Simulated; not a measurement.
# CaBr2Sb2, r2SCAN with spin-orbit coupling: a self-consistent calculation at fixed positions

Program: an electronic-structure code (development build), plane waves with its own PAW datasets. The cell is a known structure type with other elements put in, then strained and with its atoms displaced. It was generated, and needn't be a real material.

## Input

Lengths are in Å, energies in eV and positions fractional. Keys for the starting density, mixing and convergence are left out.

```yaml
crystal:
  lattice:
    - [4.860526, -0.012843, 0.060103]
    - [-2.441386, 4.104349, -0.039664]
    - [0.097765, -0.018055, 8.431908]
  atoms:
    - { symbol: Ca, position: [0.968077, 0.027069, 0.988865] }
    - { symbol: Br, position: [0.342868, 0.637654, 0.634327] }
    - { symbol: Br, position: [0.668789, 0.353152, 0.371203] }
    - { symbol: Sb, position: [0.355132, 0.650599, 0.246341] }
    - { symbol: Sb, position: [0.642099, 0.357302, 0.740525] }
kpoints:
  mp_grid: { grid: [4, 5, 2], shift: [0.0, 0.0, 0.0] }
magnetization:
  noncollinear: true
  spin_orbit: true
scf:
  occupations: { method: fermi_dirac, width: 0.032 }
hamiltonian:
  pseudopotentials: { kind: paw_fr }
  xc: r2scan
basis:
  ecutwfc: 500
```

## Result

- Free energy: -20376.0320 eV per cell, -4075.2064 eV per atom (its zero depends on the PAW datasets)
- Energy extrapolated to zero smearing: -20376.0231 eV per cell
- Valence electrons: 54
- k-points at the start of the run: 22
- Spin: spinor wavefunctions, with every site's spin moment under 0.01 μB

Electrons near each atom are the smooth valence density's integral over a sphere (radii in Å: Ca 1.40, Br 1.40, Sb 1.40). The spheres may overlap, only waves up to 11 Å⁻¹ are summed, and the values aren't ionic charges.

| Atom | Electrons |
|---|---|
| Ca 1 | 8.29 |
| Br 2 | 6.07 |
| Br 3 | 6.03 |
| Sb 4 | 12.96 |
| Sb 5 | 13.02 |

Long-wave Fourier components of the smooth valence density, as its integral over the cell times exp(-iG·r), in electrons:

| h k l | d, Å | Re | Im |
|---|---|---|---|
| 0 0 1 | 8.430 | -0.07 | 0.73 |
| 0 0 2 | 4.215 | -15.9 | -0.80 |
| 1 -1 0 | 4.190 | -2.03 | 2.52 |
| 1 0 0 | 4.170 | -11.6 | 1.43 |
| 0 1 0 | 4.098 | -12.0 | -0.98 |
| 1 -1 1 | 3.787 | 22.7 | 4.62 |
| 1 0 1 | 3.765 | -2.10 | 0.52 |
| 1 -1 -1 | 3.718 | -6.72 | 1.73 |
| 1 0 -1 | 3.711 | 20.5 | 0.34 |
| 0 1 -1 | 3.692 | -2.16 | -0.10 |
| 0 1 1 | 3.679 | 21.6 | -0.37 |
| 1 -1 2 | 3.006 | 14.4 | 2.64 |
| 1 0 2 | 2.992 | 12.1 | 3.21 |
| 0 1 -2 | 2.945 | 12.3 | -3.11 |

This state isn't known to be the ground state.
